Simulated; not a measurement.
# YNb6Sn6, PBE: a self-consistent calculation at fixed positions

Program: an electronic-structure code (development build), plane waves with its own PAW datasets. The cell is strained, with displaced atoms. It was generated, and needn't be a real material.

## Input

Lengths are in Å, energies in eV and positions fractional. Keys for the starting density, mixing and convergence are left out.

```yaml
crystal:
  lattice:
    - [2.707482, 4.843794, -0.069272]
    - [-2.978963, 5.000534, -0.035954]
    - [-0.055051, -0.10038, 9.584704]
  atoms:
    - { symbol: "Y", position: [0.034982, 0.992755, 0.486135] }
    - { symbol: Nb, position: [0.510381, 0.490929, 0.256411] }
    - { symbol: Nb, position: [0.452779, 0.971698, 0.230389] }
    - { symbol: Nb, position: [0.04699, 0.480992, 0.274516] }
    - { symbol: Nb, position: [0.037306, 0.473043, 0.753732] }
    - { symbol: Nb, position: [0.453227, 0.027239, 0.76026] }
    - { symbol: Nb, position: [0.500655, 0.513584, 0.737739] }
    - { symbol: Sn, position: [0.02248, 0.972663, 0.146289] }
    - { symbol: Sn, position: [0.960593, 0.996335, 0.852542] }
    - { symbol: Sn, position: [0.66291, 0.679022, 0.01757] }
    - { symbol: Sn, position: [0.3803, 0.309434, 0.970275] }
    - { symbol: Sn, position: [0.678297, 0.642285, 0.501758] }
    - { symbol: Sn, position: [0.38354, 0.326016, 0.510872] }
kpoints:
  mp_grid: { grid: [4, 4, 2], shift: [0.5, 0.5, 0.0] }
magnetization:
  spin_polarized: false
scf:
  occupations: { method: fermi_dirac }
  lower_state_search: "off"
hamiltonian:
  pseudopotentials: { kind: paw }
  xc: pbe
basis:
  ecutwfc: 420
```

## Result

- Free energy: -67306.2658 eV per cell, -5177.4051 eV per atom (its zero depends on the PAW datasets)
- Energy extrapolated to zero smearing: -67306.1414 eV per cell
- Valence electrons: 173
- k-points at the start of the run: 16
- Spin: not polarised

Electrons near each atom are the smooth valence density's integral over a sphere (radii in Å: Y 1.40, Nb 1.40, Sn 1.40). The spheres may overlap, only waves up to 11 Å⁻¹ are summed, and the values aren't ionic charges.

| Atom | Electrons |
|---|---|
| Y 1 | 8.86 |
| Nb 2 | 11.55 |
| Nb 3 | 11.64 |
| Nb 4 | 11.49 |
| Nb 5 | 11.65 |
| Nb 6 | 11.69 |
| Nb 7 | 11.58 |
| Sn 8 | 12.51 |
| Sn 9 | 12.42 |
| Sn 10 | 12.47 |
| Sn 11 | 12.60 |
| Sn 12 | 12.55 |
| Sn 13 | 12.61 |

Long-wave Fourier components of the smooth valence density, as its integral over the cell times exp(-iG·r), in electrons:

| h k l | d, Å | Re | Im |
|---|---|---|---|
| 0 0 1 | 9.582 | 4.82 | 1.41 |
| 0 1 0 | 5.040 | -11.0 | -1.57 |
| 1 1 0 | 4.916 | -6.71 | -0.75 |
| 1 0 0 | 4.804 | -17.1 | -6.55 |
| 0 0 2 | 4.791 | -13.7 | 2.81 |
| 0 1 -1 | 4.461 | 5.40 | 3.12 |
| 0 1 1 | 4.461 | 19.9 | 0.98 |
| 1 1 -1 | 4.413 | 8.22 | 5.18 |
| 1 1 1 | 4.336 | -5.54 | 0.03 |
| 1 0 -1 | 4.332 | 3.60 | 3.44 |
| 1 0 1 | 4.259 | 2.34 | -0.46 |
| 0 1 -2 | 3.473 | -6.46 | 2.62 |
| 0 1 2 | 3.473 | 6.06 | -0.59 |
| 1 1 -2 | 3.469 | 7.98 | 4.19 |

This state isn't known to be the ground state.
